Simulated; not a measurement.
# Sr4Pd4Al2, r2SCAN: a self-consistent calculation at fixed positions

Program: an electronic-structure code (development build), plane waves with its own PAW datasets. The cell is strained, with displaced atoms. It was generated, and needn't be a real material.

## Input

Lengths are in Å, energies in eV and positions fractional. Keys for the starting density, mixing and convergence are left out.

```yaml
crystal:
  lattice:
    - [-5.215383, 0.138294, 2.978369]
    - [5.162412, 0.030366, 2.88709]
    - [-0.107228, 7.919507, 3.150156]
  atoms:
    - { symbol: Sr, position: [0.269132, 0.627032, 0.128835] }
    - { symbol: Sr, position: [0.707641, 0.389209, 0.914897] }
    - { symbol: Sr, position: [0.424588, 0.597685, 0.598128] }
    - { symbol: Sr, position: [0.155847, 0.984507, 0.407391] }
    - { symbol: Pd, position: [0.728704, 0.065189, 0.223517] }
    - { symbol: Pd, position: [0.315784, 0.96124, 0.762841] }
    - { symbol: Pd, position: [0.842535, 0.01401, 0.75072] }
    - { symbol: Pd, position: [0.734173, 0.581433, 0.27188] }
    - { symbol: Al, position: [0.011673, 0.979768, 0.00742] }
    - { symbol: Al, position: [0.737011, 0.261991, 0.505779] }
kpoints:
  mp_grid: { grid: [4, 4, 3], shift: [0.5, 0.5, 0.0] }
magnetization:
  spin_polarized: false
scf:
  occupations: { method: gaussian, width: 0.1232 }
  lower_state_search: "off"
hamiltonian:
  pseudopotentials: { kind: paw }
  xc: r2scan
basis:
  ecutwfc: 500
```

## Result

- Free energy: -43250.4348 eV per cell, -4325.0435 eV per atom (its zero depends on the PAW datasets)
- Energy extrapolated to zero smearing: -43250.4154 eV per cell
- Valence electrons: 118
- k-points at the start of the run: 24
- Spin: not polarised

Electrons near each atom are the smooth valence density's integral over a sphere (radii in Å: Sr 1.40, Pd 1.40, Al 1.40). The spheres may overlap, only waves up to 11 Å⁻¹ are summed, and the values aren't ionic charges.

| Atom | Electrons |
|---|---|
| Sr 1 | 8.09 |
| Sr 2 | 8.07 |
| Sr 3 | 8.09 |
| Sr 4 | 8.08 |
| Pd 5 | 17.36 |
| Pd 6 | 17.40 |
| Pd 7 | 17.29 |
| Pd 8 | 17.45 |
| Al 9 | 2.26 |
| Al 10 | 2.17 |

Long-wave Fourier components of the smooth valence density, as its integral over the cell times exp(-iG·r), in electrons:

| h k l | d, Å | Re | Im |
|---|---|---|---|
| 0 0 1 | 7.824 | 1.04 | -1.28 |
| 1 -1 0 | 5.188 | -2.07 | 0.42 |
| 1 0 1 | 4.970 | 22.2 | 5.70 |
| 0 1 1 | 4.874 | 1.13 | 18.8 |
| 1 0 0 | 4.799 | -4.78 | 21.3 |
| 0 1 0 | 4.764 | 23.0 | 7.51 |
| 1 -1 1 | 4.364 | -11.3 | -0.02 |
| 1 -1 -1 | 4.284 | -9.84 | 2.53 |
| 0 0 2 | 3.912 | -44.7 | 0.49 |
| 1 0 2 | 3.774 | -5.33 | -17.2 |
| 0 1 2 | 3.706 | -21.3 | -0.18 |
| 0 1 -1 | 3.565 | -3.96 | -24.2 |
| 1 0 -1 | 3.557 | -18.9 | 5.03 |
| 1 -1 2 | 3.154 | 24.9 | -0.23 |

This state isn't known to be the ground state.
